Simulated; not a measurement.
# Ga3Tm, PBE: a self-consistent calculation at fixed positions

Program: an electronic-structure code (development build), plane waves with its own PAW datasets. The cell is a known structure type with other elements put in, then strained and with its atoms displaced. It was generated, and needn't be a real material.

## Input

Lengths are in Å, energies in eV and positions fractional. Keys for the starting density, mixing and convergence are left out.

```yaml
crystal:
  lattice:
    - [4.180503, 0.002988, 0.01627]
    - [0.002988, 4.121628, 0.012753]
    - [0.01627, 0.012753, 4.107117]
  atoms:
    - { symbol: Ga, position: [0.004026, 0.494466, 0.503505] }
    - { symbol: Ga, position: [0.501581, 0.996208, 0.500653] }
    - { symbol: Ga, position: [0.498639, 0.483538, 0.004127] }
    - { symbol: Tm, position: [0.013003, 0.005422, 0.994934] }
kpoints:
  mp_grid: { grid: [4, 5, 5], shift: [0.0, 0.5, 0.5] }
magnetization:
  spin_polarized: false
scf:
  occupations: { method: fermi_dirac }
  lower_state_search: "off"
hamiltonian:
  pseudopotentials: { kind: paw }
  xc: pbe
basis:
  ecutwfc: 420
```

## Result

- Free energy: -24262.2346 eV per cell, -6065.5586 eV per atom (its zero depends on the PAW datasets)
- Energy extrapolated to zero smearing: -24262.0775 eV per cell
- Valence electrons: 62
- k-points at the start of the run: 51
- Spin: not polarised

Electrons near each atom are the smooth valence density's integral over a sphere (radii in Å: Ga 1.40, Tm 1.40). The spheres may overlap, only waves up to 11 Å⁻¹ are summed, and the values aren't ionic charges.

| Atom | Electrons |
|---|---|
| Ga 1 | 12.08 |
| Ga 2 | 12.08 |
| Ga 3 | 12.08 |
| Tm 4 | 21.13 |

Long-wave Fourier components of the smooth valence density, as its integral over the cell times exp(-iG·r), in electrons:

| h k l | d, Å | Re | Im |
|---|---|---|---|
| 1 0 0 | 4.180 | 7.91 | -1.77 |
| 0 1 0 | 4.122 | 7.97 | -1.84 |
| 0 0 1 | 4.107 | 7.89 | 0.59 |
| 1 0 1 | 2.941 | 6.55 | -0.32 |
| 1 1 0 | 2.937 | 6.39 | -1.01 |
| 1 -1 0 | 2.933 | 6.51 | -0.75 |
| 0 1 1 | 2.918 | 6.53 | -0.80 |
| 1 0 -1 | 2.918 | 6.42 | -2.09 |
| 0 1 -1 | 2.900 | 6.51 | -1.92 |
| 1 1 1 | 2.400 | 37.2 | -0.47 |
| 1 -1 1 | 2.388 | 37.0 | -2.11 |
| 1 -1 -1 | 2.385 | 37.0 | -2.14 |
| 1 1 -1 | 2.378 | 36.7 | -0.49 |
| 2 0 0 | 2.090 | 33.3 | -2.34 |

This state isn't known to be the ground state.
